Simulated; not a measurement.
# C4Na2N4, r2SCAN: a self-consistent calculation at fixed positions

Program: an electronic-structure code (development build), plane waves with its own PAW datasets. The cell is a known structure type with other elements put in, at an estimated volume. It was generated, and needn't be a real material.

## Input

Lengths are in Å, energies in eV and positions fractional. Keys for the starting density, mixing and convergence are left out.

```yaml
crystal:
  lattice:
    - [6.218367, 0.0, 0.0]
    - [0.0, 6.218367, 0.0]
    - [0.0, 0.0, 6.218367]
  atoms:
    - { symbol: C, position: [0.1882, 0.1882, 0.1882] }
    - { symbol: C, position: [0.1882, 0.8118, 0.8118] }
    - { symbol: C, position: [0.8118, 0.8118, 0.1882] }
    - { symbol: C, position: [0.8118, 0.1882, 0.8118] }
    - { symbol: Na, position: [0.0, 0.0, 0.0] }
    - { symbol: Na, position: [0.5, 0.5, 0.5] }
    - { symbol: "N", position: [0.3007, 0.3007, 0.3007] }
    - { symbol: "N", position: [0.3007, 0.6993, 0.6993] }
    - { symbol: "N", position: [0.6993, 0.6993, 0.3007] }
    - { symbol: "N", position: [0.6993, 0.3007, 0.6993] }
kpoints:
  mp_grid: { grid: [3, 3, 3], shift: [0.5, 0.5, 0.5] }
magnetization:
  spin_polarized: false
scf:
  occupations: { method: fermi_dirac }
  lower_state_search: "off"
hamiltonian:
  pseudopotentials: { kind: paw }
  xc: r2scan
basis:
  ecutwfc: 500
```

## Result

- Free energy: -5511.8658 eV per cell, -551.1866 eV per atom (its zero depends on the PAW datasets)
- Energy extrapolated to zero smearing: -5511.6777 eV per cell
- Valence electrons: 54
- k-points at the start of the run: 4
- Spin: not polarised

Electrons near each atom are the smooth valence density's integral over a sphere (radii in Å: C 1.06, Na 1.40, N 1.02). The spheres may overlap, only waves up to 11 Å⁻¹ are summed, and the values aren't ionic charges.

| Atom | Electrons |
|---|---|
| C 1 | 4.29 |
| C 2 | 4.29 |
| C 3 | 4.29 |
| C 4 | 4.29 |
| Na 5 | 9.23 |
| Na 6 | 8.72 |
| N 7 | 5.13 |
| N 8 | 5.13 |
| N 9 | 5.13 |
| N 10 | 5.13 |

Long-wave Fourier components of the smooth valence density, as its integral over the cell times exp(-iG·r), in electrons:

| h k l | d, Å | Re | Im |
|---|---|---|---|
| 0 0 1 | 6.218 | -0.51 | 0.00 |
| 0 1 0 | 6.218 | -0.51 | 0.00 |
| 1 0 0 | 6.218 | -0.51 | 0.00 |
| 0 1 1 | 4.397 | 18.5 | 0.00 |
| 0 1 -1 | 4.397 | 18.5 | 0.00 |
| 1 0 1 | 4.397 | 18.5 | 0.00 |
| 1 0 -1 | 4.397 | 18.5 | 0.00 |
| 1 1 0 | 4.397 | 18.5 | 0.00 |
| 1 -1 0 | 4.397 | 18.5 | 0.00 |
| 1 1 1 | 3.590 | 0.18 | 21.3 |
| 1 1 -1 | 3.590 | 0.18 | -21.3 |
| 1 -1 1 | 3.590 | 0.18 | -21.3 |
| 1 -1 -1 | 3.590 | 0.18 | 21.3 |
| 0 0 2 | 3.109 | -3.89 | 0.00 |

This state isn't known to be the ground state.
